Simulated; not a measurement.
# SeSbO6Rb2, LDA: a self-consistent calculation at fixed positions

Program: an electronic-structure code (development build), plane waves with its own PAW datasets. The cell is a known structure type with other elements put in, at an estimated volume. It was generated, and needn't be a real material.

## Input

Lengths are in Å, energies in eV and positions fractional. Keys for the starting density, mixing and convergence are left out.

```yaml
crystal:
  lattice:
    - [0.0, 4.339875, 4.339875]
    - [4.339875, 0.0, 4.339875]
    - [4.339875, 4.339875, 0.0]
  atoms:
    - { symbol: Se, position: [0.5, 0.5, 0.5] }
    - { symbol: Sb, position: [0.0, 0.0, 0.0] }
    - { symbol: O, position: [0.765, 0.235, 0.235] }
    - { symbol: O, position: [0.235, 0.765, 0.235] }
    - { symbol: O, position: [0.235, 0.765, 0.765] }
    - { symbol: O, position: [0.765, 0.235, 0.765] }
    - { symbol: O, position: [0.235, 0.235, 0.765] }
    - { symbol: O, position: [0.765, 0.765, 0.235] }
    - { symbol: Rb, position: [0.25, 0.25, 0.25] }
    - { symbol: Rb, position: [0.75, 0.75, 0.75] }
kpoints:
  mp_grid: { grid: [4, 4, 4], shift: [0.0, 0.0, 0.0] }
magnetization:
  spin_polarized: false
scf:
  occupations: { method: gaussian, width: 0.2222 }
  lower_state_search: "off"
hamiltonian:
  pseudopotentials: { kind: paw }
  xc: lda
basis:
  ecutwfc: 420
```

## Result

- Free energy: -21385.0937 eV per cell, -2138.5094 eV per atom (its zero depends on the PAW datasets)
- Energy extrapolated to zero smearing: -21385.0081 eV per cell
- Valence electrons: 85
- k-points at the start of the run: 8
- Spin: not polarised

Electrons near each atom are the smooth valence density's integral over a sphere (radii in Å: Se 1.40, Sb 1.40, O 0.95, Rb 1.40). The spheres may overlap, only waves up to 11 Å⁻¹ are summed, and the values aren't ionic charges.

| Atom | Electrons |
|---|---|
| Se 1 | 14.29 |
| Sb 2 | 13.56 |
| O 3 | 5.49 |
| O 4 | 5.49 |
| O 5 | 5.49 |
| O 6 | 5.49 |
| O 7 | 5.49 |
| O 8 | 5.49 |
| Rb 9 | 7.49 |
| Rb 10 | 7.49 |

Long-wave Fourier components of the smooth valence density, as its integral over the cell times exp(-iG·r), in electrons:

| h k l | d, Å | Re | Im |
|---|---|---|---|
| 0 1 0 | 5.011 | 1.52 | 0.00 |
| 1 0 0 | 5.011 | 1.52 | 0.00 |
| 1 1 1 | 5.011 | 1.52 | 0.00 |
| 0 0 1 | 5.011 | 1.52 | 0.00 |
| 0 1 1 | 4.340 | 22.2 | 0.00 |
| 1 0 1 | 4.340 | 22.2 | 0.00 |
| 1 1 0 | 4.340 | 22.2 | 0.00 |
| 1 2 1 | 3.069 | 19.3 | 0.00 |
| 1 -1 0 | 3.069 | 19.3 | 0.00 |
| 2 1 1 | 3.069 | 19.3 | 0.00 |
| 0 1 -1 | 3.069 | 19.3 | 0.00 |
| 1 0 -1 | 3.069 | 19.3 | 0.00 |
| 1 1 2 | 3.069 | 19.3 | 0.00 |
| 0 2 1 | 2.617 | -2.65 | 0.00 |

This state isn't known to be the ground state.
